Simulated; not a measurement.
# Au4Ba4S4, r2SCAN: a self-consistent calculation at fixed positions

Program: an electronic-structure code (development build), plane waves with its own PAW datasets. The cell is a known structure type with other elements put in, at an estimated volume. It was generated, and needn't be a real material.

## Input

Lengths are in Å, energies in eV and positions fractional. Keys for the starting density, mixing and convergence are left out.

```yaml
crystal:
  lattice:
    - [6.567669, 0.0, 0.0]
    - [0.0, 6.567669, 0.0]
    - [0.0, 0.0, 6.567669]
  atoms:
    - { symbol: Au, position: [0.9997, 0.9997, 0.9997] }
    - { symbol: Au, position: [0.5003, 0.0003, 0.4997] }
    - { symbol: Au, position: [0.4997, 0.5003, 0.0003] }
    - { symbol: Au, position: [0.0003, 0.4997, 0.5003] }
    - { symbol: Ba, position: [0.6129, 0.6129, 0.6129] }
    - { symbol: Ba, position: [0.8871, 0.3871, 0.1129] }
    - { symbol: Ba, position: [0.1129, 0.8871, 0.3871] }
    - { symbol: Ba, position: [0.3871, 0.1129, 0.8871] }
    - { symbol: S, position: [0.3919, 0.3919, 0.3919] }
    - { symbol: S, position: [0.1081, 0.6081, 0.8919] }
    - { symbol: S, position: [0.8919, 0.1081, 0.6081] }
    - { symbol: S, position: [0.6081, 0.8919, 0.1081] }
kpoints:
  mp_grid: { grid: [3, 3, 3], shift: [0.5, 0.5, 0.5] }
magnetization:
  spin_polarized: false
scf:
  occupations: { method: fermi_dirac, width: 0.0149 }
  lower_state_search: "off"
hamiltonian:
  pseudopotentials: { kind: paw }
  xc: r2scan
basis:
  ecutwfc: 500
```

## Result

- Free energy: -80136.3754 eV per cell, -6678.0313 eV per atom (its zero depends on the PAW datasets)
- Energy extrapolated to zero smearing: -80136.3694 eV per cell
- Valence electrons: 140
- k-points at the start of the run: 4
- Spin: not polarised

Electrons near each atom are the smooth valence density's integral over a sphere (radii in Å: Au 1.40, Ba 1.40, S 1.32). The spheres may overlap, only waves up to 11 Å⁻¹ are summed, and the values aren't ionic charges.

| Atom | Electrons |
|---|---|
| Au 1 | 18.02 |
| Au 2 | 18.02 |
| Au 3 | 18.02 |
| Au 4 | 18.02 |
| Ba 5 | 7.68 |
| Ba 6 | 7.68 |
| Ba 7 | 7.68 |
| Ba 8 | 7.68 |
| S 9 | 5.39 |
| S 10 | 5.39 |
| S 11 | 5.39 |
| S 12 | 5.39 |

Long-wave Fourier components of the smooth valence density, as its integral over the cell times exp(-iG·r), in electrons:

| h k l | d, Å | Re | Im |
|---|---|---|---|
| 0 1 1 | 4.644 | 0.00 | -3.57 |
| 0 1 -1 | 4.644 | 0.00 | -3.57 |
| 1 0 1 | 4.644 | 0.00 | -3.57 |
| 1 0 -1 | 4.644 | 0.00 | 3.57 |
| 1 1 0 | 4.644 | 0.00 | -3.57 |
| 1 -1 0 | 4.644 | 0.00 | -3.57 |
| 1 1 1 | 3.792 | 40.1 | -1.81 |
| 1 1 -1 | 3.792 | 40.1 | 1.81 |
| 1 -1 1 | 3.792 | 40.1 | 1.81 |
| 1 -1 -1 | 3.792 | 40.1 | -1.81 |
| 0 0 2 | 3.284 | 55.8 | 0.00 |
| 0 2 0 | 3.284 | 55.8 | 0.00 |
| 2 0 0 | 3.284 | 55.8 | 0.00 |
| 0 1 2 | 2.937 | 0.00 | 1.88 |

This state isn't known to be the ground state.
